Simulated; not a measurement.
# Hf2Sb2I2, PBEsol: a self-consistent calculation at fixed positions

Program: an electronic-structure code (development build), plane waves with its own PAW datasets. The cell is a known structure type with other elements put in, at an estimated volume. It was generated, and needn't be a real material.

## Input

Lengths are in Å, energies in eV and positions fractional. Keys for the starting density, mixing and convergence are left out.

```yaml
crystal:
  lattice:
    - [4.02539, 0.0, 0.0]
    - [0.0, 4.02539, 0.0]
    - [0.0, 0.0, 10.672219]
  atoms:
    - { symbol: Hf, position: [0.0, 0.5, 0.217] }
    - { symbol: Hf, position: [0.5, 0.0, 0.783] }
    - { symbol: Sb, position: [0.0, 0.0, 0.0] }
    - { symbol: Sb, position: [0.5, 0.5, 0.0] }
    - { symbol: I, position: [0.0, 0.5, 0.645] }
    - { symbol: I, position: [0.5, 0.0, 0.355] }
kpoints:
  mp_grid: { grid: [5, 5, 2], shift: [0.0, 0.0, 0.5] }
magnetization:
  spin_polarized: false
scf:
  occupations: { method: methfessel_paxton, width: 0.0172 }
  lower_state_search: "off"
hamiltonian:
  pseudopotentials: { kind: paw }
  xc: pbesol
basis:
  ecutwfc: 420
```

## Result

- Free energy: -58876.8784 eV per cell, -9812.8131 eV per atom (its zero depends on the PAW datasets)
- Energy extrapolated to zero smearing: -58876.8785 eV per cell
- Valence electrons: 116
- k-points at the start of the run: 6
- Spin: not polarised

Electrons near each atom are the smooth valence density's integral over a sphere (radii in Å: Hf 1.40, Sb 1.40, I 1.40). The spheres may overlap, only waves up to 11 Å⁻¹ are summed, and the values aren't ionic charges.

| Atom | Electrons |
|---|---|
| Hf 1 | 23.77 |
| Hf 2 | 23.77 |
| Sb 3 | 13.32 |
| Sb 4 | 13.32 |
| I 5 | 15.03 |
| I 6 | 15.03 |

Long-wave Fourier components of the smooth valence density, as its integral over the cell times exp(-iG·r), in electrons:

| h k l | d, Å | Re | Im |
|---|---|---|---|
| 0 0 1 | 10.672 | 18.9 | 0.00 |
| 0 0 2 | 5.336 | -23.1 | 0.00 |
| 0 1 1 | 3.766 | 0.00 | 19.7 |
| 0 1 -1 | 3.766 | 0.00 | -19.7 |
| 1 0 1 | 3.766 | 0.00 | -19.7 |
| 1 0 -1 | 3.766 | 0.00 | 19.7 |
| 0 0 3 | 3.557 | 18.7 | 0.00 |
| 0 1 2 | 3.214 | 0.00 | 35.3 |
| 0 1 -2 | 3.214 | 0.00 | -35.3 |
| 1 0 2 | 3.214 | 0.00 | -35.3 |
| 1 0 -2 | 3.214 | 0.00 | 35.3 |
| 1 1 0 | 2.846 | -35.7 | 0.00 |
| 1 -1 0 | 2.846 | -35.7 | 0.00 |
| 1 1 1 | 2.750 | 21.2 | 0.00 |

This state isn't known to be the ground state.
